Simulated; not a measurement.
# MnAgF3, HSE06: a self-consistent calculation at fixed positions

Program: an electronic-structure code (development build), plane waves with its own PAW datasets. The cell is a known structure type with other elements put in, then strained and with its atoms displaced. It was generated, and needn't be a real material.

## Input

Lengths are in Å, energies in eV and positions fractional. Keys for the starting density, mixing and convergence are left out.

```yaml
crystal:
  lattice:
    - [3.898747, -0.010843, 0.170742]
    - [-0.010843, 3.921353, 0.0773]
    - [0.170742, 0.0773, 4.077822]
  atoms:
    - { symbol: Mn, position: [0.522591, 0.473942, 0.430286], spin: 4.5 }
    - { symbol: Ag, position: [0.962282, 0.999828, 0.982065], spin: 0.0 }
    - { symbol: F, position: [0.444821, 0.484868, 0.015086], spin: 0.0 }
    - { symbol: F, position: [0.977607, 0.537396, 0.51097], spin: 0.0 }
    - { symbol: F, position: [0.469814, 0.971928, 0.492166], spin: 0.0 }
kpoints:
  mp_grid: { grid: [3, 3, 3], shift: [0, 0, 0] }
magnetization:
  spin_polarized: true
scf:
  occupations: { method: fermi_dirac }
hamiltonian:
  pseudopotentials: { kind: paw }
  xc: hse06
basis:
  ecutwfc: 420
```

## Result

The hybrid ran on the mesh above. Its free energy and density were then corrected to a 5×5×5 mesh, by adding the change that a PBE run showed between the two meshes.

- Free energy: -13917.0794 eV per cell, -2783.4159 eV per atom (its zero depends on the PAW datasets)
- Valence electrons: 55
- k-points at the start of the run: 14
- Spin: collinear
- Total spin moment of the cell: about 5.0 μB

Electrons near each atom are the smooth valence density's integral over a sphere (radii in Å: Mn 1.40, Ag 1.40, F 0.96). The spheres may overlap, only waves up to 11 Å⁻¹ are summed, and the values aren't ionic charges. The spin moments are the program's own, from other spheres that don't overlap.

| Atom | Electrons | Spin moment, μB |
|---|---|---|
| Mn 1 | 15.28 | 3.72 |
| Ag 2 | 17.73 | 0.01 |
| F 3 | 6.83 | 0.09 |
| F 4 | 6.81 | 0.08 |
| F 5 | 6.79 | 0.08 |

Long-wave Fourier components of the smooth valence density, as its integral over the cell times exp(-iG·r), in electrons:

| h k l | d, Å | Re | Im |
|---|---|---|---|
| 0 0 1 | 4.064 | -2.12 | -3.83 |
| 0 1 0 | 3.919 | -2.88 | 0.03 |
| 1 0 0 | 3.888 | -3.01 | 2.74 |
| 1 0 1 | 2.938 | 16.1 | 6.81 |
| 0 1 1 | 2.878 | 15.1 | 4.29 |
| 1 -1 0 | 2.771 | 16.0 | -0.87 |
| 0 1 -1 | 2.768 | 16.2 | -6.55 |
| 1 1 0 | 2.749 | 16.0 | 3.88 |
| 1 0 -1 | 2.696 | 15.1 | -6.46 |
| 1 1 1 | 2.376 | 15.3 | 2.39 |
| 1 -1 1 | 2.326 | 14.6 | 4.77 |
| 1 -1 -1 | 2.255 | 16.4 | 10.3 |
| 1 1 -1 | 2.189 | 14.3 | 8.10 |
| 0 0 2 | 2.032 | 25.6 | 7.00 |

This state isn't known to be the ground state.
